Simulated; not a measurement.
# BiEr, PBE: a self-consistent calculation at fixed positions

Program: an electronic-structure code (development build), plane waves with its own PAW datasets. The cell is strained, with displaced atoms. It was generated, and needn't be a real material.

## Input

Lengths are in Å, energies in eV and positions fractional. Keys for the starting density, mixing and convergence are left out.

```yaml
crystal:
  lattice:
    - [-0.03229, 3.093742, 3.001027]
    - [3.037255, 0.009917, 2.958819]
    - [2.982978, 2.997258, 0.064193]
  atoms:
    - { symbol: Bi, position: [0.981674, 0.995484, 0.030009] }
    - { symbol: Er, position: [0.564628, 0.454253, 0.477249] }
kpoints:
  mp_grid: { grid: [5, 5, 5], shift: [0.5, 0.5, 0.0] }
magnetization:
  spin_polarized: false
scf:
  occupations: { method: fermi_dirac }
  lower_state_search: "off"
hamiltonian:
  pseudopotentials: { kind: paw }
  xc: pbe
basis:
  ecutwfc: 420
```

## Result

- Free energy: -24483.4142 eV per cell, -12241.7071 eV per atom (its zero depends on the PAW datasets)
- Energy extrapolated to zero smearing: -24483.1500 eV per cell
- Valence electrons: 37
- k-points at the start of the run: 63
- Spin: not polarised

Electrons near each atom are the smooth valence density's integral over a sphere (radii in Å: Bi 1.40, Er 1.40). The spheres may overlap, only waves up to 11 Å⁻¹ are summed, and the values aren't ionic charges.

| Atom | Electrons |
|---|---|
| Bi 1 | 13.18 |
| Er 2 | 20.15 |

Long-wave Fourier components of the smooth valence density, as its integral over the cell times exp(-iG·r), in electrons:

| h k l | d, Å | Re | Im |
|---|---|---|---|
| 1 0 0 | 3.533 | -5.42 | 7.41 |
| 1 1 1 | 3.486 | -6.68 | -0.80 |
| 0 1 0 | 3.467 | -6.01 | -4.24 |
| 0 0 1 | 3.386 | -6.65 | -3.92 |
| 1 0 1 | 3.038 | 22.2 | -4.40 |
| 0 1 1 | 3.025 | 21.1 | 4.80 |
| 1 1 0 | 2.946 | 21.9 | -0.58 |
| 1 -1 0 | 2.175 | 13.6 | -6.76 |
| 2 1 1 | 2.154 | 15.2 | -3.80 |
| 1 2 1 | 2.119 | 15.2 | 3.28 |
| 1 1 2 | 2.114 | 15.4 | 0.71 |
| 1 0 -1 | 2.102 | 13.7 | -4.25 |
| 0 1 -1 | 2.078 | 15.1 | 2.54 |
| 2 0 1 | 1.858 | -3.68 | 6.03 |

This state isn't known to be the ground state.
